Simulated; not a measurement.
# AuTb2Si4Al6, a composed functional: a self-consistent calculation at fixed positions

Program: an electronic-structure code (development build), plane waves with its own PAW datasets. The cell is strained, with displaced atoms. It was generated, and needn't be a real material.

## Input

Lengths are in Å, energies in eV and positions fractional. Keys for the starting density, mixing and convergence are left out.

```yaml
crystal:
  lattice:
    - [2.243081, 3.780915, 0.019746]
    - [-2.047189, 3.667817, 0.035647]
    - [-0.129218, -2.354352, 16.672364]
  atoms:
    - { symbol: Au, position: [0.003067, 0.995601, 0.999216] }
    - { symbol: Tb, position: [0.433883, 0.440423, 0.301575] }
    - { symbol: Tb, position: [0.535321, 0.585042, 0.6957] }
    - { symbol: Si, position: [0.13276, 0.1416, 0.404348] }
    - { symbol: Si, position: [0.875285, 0.859266, 0.596437] }
    - { symbol: Al, position: [0.690121, 0.684313, 0.046679] }
    - { symbol: Al, position: [0.343786, 0.296582, 0.947568] }
    - { symbol: Al, position: [0.80414, 0.851561, 0.445747] }
    - { symbol: Al, position: [0.173792, 0.186833, 0.55806] }
    - { symbol: Si, position: [0.704324, 0.772065, 0.202179] }
    - { symbol: Si, position: [0.231933, 0.272825, 0.797683] }
    - { symbol: Al, position: [0.048876, 0.066454, 0.151133] }
    - { symbol: Al, position: [0.9681, 0.928942, 0.845297] }
kpoints:
  mp_grid: { grid: [5, 5, 1], shift: [0.0, 0.5, 0.5] }
magnetization:
  spin_polarized: false
scf:
  occupations: { method: fermi_dirac }
  lower_state_search: "off"
hamiltonian:
  pseudopotentials: { kind: paw }
  xc: { exchange: rpw86, correlation: lyp }
basis:
  ecutwfc: 420
```

## Result

- Free energy: -39097.2228 eV per cell, -3007.4787 eV per atom (its zero depends on the PAW datasets)
- Energy extrapolated to zero smearing: -39096.9552 eV per cell
- Valence electrons: 91
- k-points at the start of the run: 13
- Spin: not polarised

Electrons near each atom are the smooth valence density's integral over a sphere (radii in Å: Au 1.40, Tb 1.40, Si 1.40, Al 1.40). The spheres may overlap, only waves up to 11 Å⁻¹ are summed, and the values aren't ionic charges.

| Atom | Electrons |
|---|---|
| Au 1 | 18.22 |
| Tb 2 | 16.89 |
| Tb 3 | 16.90 |
| Si 4 | 3.50 |
| Si 5 | 3.56 |
| Al 6 | 2.23 |
| Al 7 | 2.23 |
| Al 8 | 2.15 |
| Al 9 | 2.16 |
| Si 10 | 3.47 |
| Si 11 | 3.52 |
| Al 12 | 2.13 |
| Al 13 | 2.17 |

Long-wave Fourier components of the smooth valence density, as its integral over the cell times exp(-iG·r), in electrons:

| h k l | d, Å | Re | Im |
|---|---|---|---|
| 0 0 1 | 16.689 | 5.79 | 0.20 |
| 0 0 2 | 8.345 | -7.07 | -0.30 |
| 0 0 3 | 5.563 | 36.9 | 0.97 |
| 0 0 4 | 4.172 | 19.0 | 0.52 |
| 1 0 0 | 3.791 | -7.40 | -2.84 |
| 1 0 -1 | 3.758 | 24.4 | 0.36 |
| 1 1 -1 | 3.706 | -6.77 | -0.31 |
| 1 1 0 | 3.688 | 27.6 | 0.31 |
| 1 0 1 | 3.638 | 13.9 | 0.64 |
| 0 1 0 | 3.626 | -5.73 | 2.13 |
| 0 1 -1 | 3.587 | 27.3 | -0.77 |
| 1 0 -2 | 3.553 | 24.4 | 0.82 |
| 1 1 -2 | 3.551 | 10.1 | 0.24 |
| 1 1 1 | 3.505 | 21.2 | 0.36 |

This state isn't known to be the ground state.
